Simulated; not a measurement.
# Ru4La2, a composed functional: a self-consistent calculation at fixed positions

Program: an electronic-structure code (development build), plane waves with its own PAW datasets. The cell is a known structure type with other elements put in, at an estimated volume. It was generated, and needn't be a real material.

## Input

Lengths are in Å, energies in eV and positions fractional. Keys for the starting density, mixing and convergence are left out.

```yaml
crystal:
  lattice:
    - [0.0, 3.85734, 3.85734]
    - [3.85734, 0.0, 3.85734]
    - [3.85734, 3.85734, 0.0]
  atoms:
    - { symbol: Ru, position: [0.625, 0.625, 0.625] }
    - { symbol: Ru, position: [0.125, 0.625, 0.625] }
    - { symbol: Ru, position: [0.625, 0.625, 0.125] }
    - { symbol: Ru, position: [0.625, 0.125, 0.625] }
    - { symbol: La, position: [0.0, 0.0, 0.0] }
    - { symbol: La, position: [0.25, 0.25, 0.25] }
kpoints:
  mp_grid: { grid: [4, 4, 4], shift: [0.0, 0.0, 0.0] }
magnetization:
  spin_polarized: false
scf:
  occupations: { method: fermi_dirac }
  lower_state_search: "off"
hamiltonian:
  pseudopotentials: { kind: paw }
  xc: { exchange: r2scan, correlation: pbe }
basis:
  ecutwfc: 500
```

## Result

- Free energy: -36088.7573 eV per cell, -6014.7929 eV per atom (its zero depends on the PAW datasets)
- Energy extrapolated to zero smearing: -36088.6263 eV per cell
- Valence electrons: 86
- k-points at the start of the run: 8
- Spin: not polarised

Electrons near each atom are the smooth valence density's integral over a sphere (radii in Å: Ru 1.40, La 1.40). The spheres may overlap, only waves up to 11 Å⁻¹ are summed, and the values aren't ionic charges.

| Atom | Electrons |
|---|---|
| Ru 1 | 15.20 |
| Ru 2 | 15.20 |
| Ru 3 | 15.20 |
| Ru 4 | 15.20 |
| La 5 | 8.38 |
| La 6 | 8.38 |

Long-wave Fourier components of the smooth valence density, as its integral over the cell times exp(-iG·r), in electrons:

| h k l | d, Å | Re | Im |
|---|---|---|---|
| 0 0 1 | 4.454 | -11.1 | 11.1 |
| 0 1 0 | 4.454 | -11.1 | 11.1 |
| 1 0 0 | 4.454 | -11.1 | 11.1 |
| 1 1 1 | 4.454 | -11.1 | -11.1 |
| 0 1 -1 | 2.728 | 6.47 | 0.00 |
| 1 0 -1 | 2.728 | 6.47 | 0.00 |
| 1 1 2 | 2.728 | 6.47 | 0.00 |
| 1 2 1 | 2.728 | 6.47 | 0.00 |
| 1 -1 0 | 2.728 | 6.47 | 0.00 |
| 2 1 1 | 2.728 | 6.47 | 0.00 |
| 0 1 2 | 2.326 | 12.6 | 12.6 |
| 0 2 1 | 2.326 | 12.6 | 12.6 |
| 1 0 2 | 2.326 | 12.6 | 12.6 |
| 1 1 -1 | 2.326 | 12.6 | -12.6 |

This state isn't known to be the ground state.
